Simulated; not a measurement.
# Si4Hf4Pt4, a composed functional: a self-consistent calculation at fixed positions

Program: an electronic-structure code (development build), plane waves with its own PAW datasets. The cell is a slab in vacuum. It was generated, and needn't be a real material.

## Input

Lengths are in Å, energies in eV and positions fractional. Keys for the starting density, mixing and convergence are left out.

```yaml
crystal:
  lattice:
    - [6.478242, 0.0, 0.0]
    - [0.004857, -7.418686, 0.0]
    - [0.0, 0.0, 13.179054]
  atoms:
    - { symbol: Si, position: [0.734307, 0.645341, 0.066049] }
    - { symbol: Si, position: [0.727109, 0.138411, 0.216358] }
    - { symbol: Si, position: [0.261141, 0.890614, 0.073163] }
    - { symbol: Si, position: [0.254609, 0.403167, 0.216352] }
    - { symbol: Hf, position: [0.059906, 0.199621, 0.076159] }
    - { symbol: Hf, position: [0.487772, 0.662968, 0.222603] }
    - { symbol: Hf, position: [0.542579, 0.307254, 0.057292] }
    - { symbol: Hf, position: [0.955108, 0.810564, 0.213117] }
    - { symbol: Pt, position: [0.181867, 0.56169, 0.074364] }
    - { symbol: Pt, position: [0.383009, 0.080606, 0.238264] }
    - { symbol: Pt, position: [0.594607, 0.915987, 0.076092] }
    - { symbol: Pt, position: [0.868275, 0.431172, 0.228619] }
kpoints:
  mp_grid: { grid: [3, 3, 1], shift: [0.0, 0.0, 0.0] }
magnetization:
  spin_polarized: false
scf:
  occupations: { method: fermi_dirac, width: 0.0647 }
  lower_state_search: "off"
hamiltonian:
  pseudopotentials: { kind: paw }
  xc:
    exchange: { pbe: { weight: 1.0, kappa: 0.501, mu: 0.1294 } }
    correlation: lda
basis:
  ecutwfc: 420
```

## Result

- Free energy: -115069.3738 eV per cell, -9589.1145 eV per atom (its zero depends on the PAW datasets)
- Energy extrapolated to zero smearing: -115069.2885 eV per cell
- Valence electrons: 192
- k-points at the start of the run: 5
- Spin: not polarised

Electrons near each atom are the smooth valence density's integral over a sphere (radii in Å: Si 1.40, Hf 1.40, Pt 1.40). The spheres may overlap, only waves up to 11 Å⁻¹ are summed, and the values aren't ionic charges.

| Atom | Electrons |
|---|---|
| Si 1 | 3.66 |
| Si 2 | 3.74 |
| Si 3 | 3.85 |
| Si 4 | 3.89 |
| Hf 5 | 23.92 |
| Hf 6 | 24.03 |
| Hf 7 | 23.84 |
| Hf 8 | 23.87 |
| Pt 9 | 17.16 |
| Pt 10 | 17.03 |
| Pt 11 | 17.40 |
| Pt 12 | 17.06 |

Long-wave Fourier components of the smooth valence density, as its integral over the cell times exp(-iG·r), in electrons:

| h k l | d, Å | Re | Im |
|---|---|---|---|
| 0 0 1 | 13.179 | 99.4 | -131 |
| 0 1 0 | 7.419 | -6.19 | -2.56 |
| 0 0 2 | 6.590 | -26.2 | -93.4 |
| 1 0 0 | 6.478 | -10.4 | -2.30 |
| 0 1 1 | 6.465 | 9.57 | -13.2 |
| 0 1 -1 | 6.465 | -15.4 | -21.4 |
| 1 0 1 | 5.814 | -5.16 | -0.91 |
| 1 0 -1 | 5.814 | -7.48 | -8.65 |
| 0 1 2 | 4.927 | -4.28 | -35.1 |
| 0 1 -2 | 4.927 | 7.40 | -38.6 |
| 1 1 0 | 4.881 | -8.03 | -1.65 |
| 1 -1 0 | 4.878 | 3.44 | 1.34 |
| 1 0 2 | 4.620 | -7.71 | -7.92 |
| 1 0 -2 | 4.620 | -1.05 | -7.50 |

This state isn't known to be the ground state.
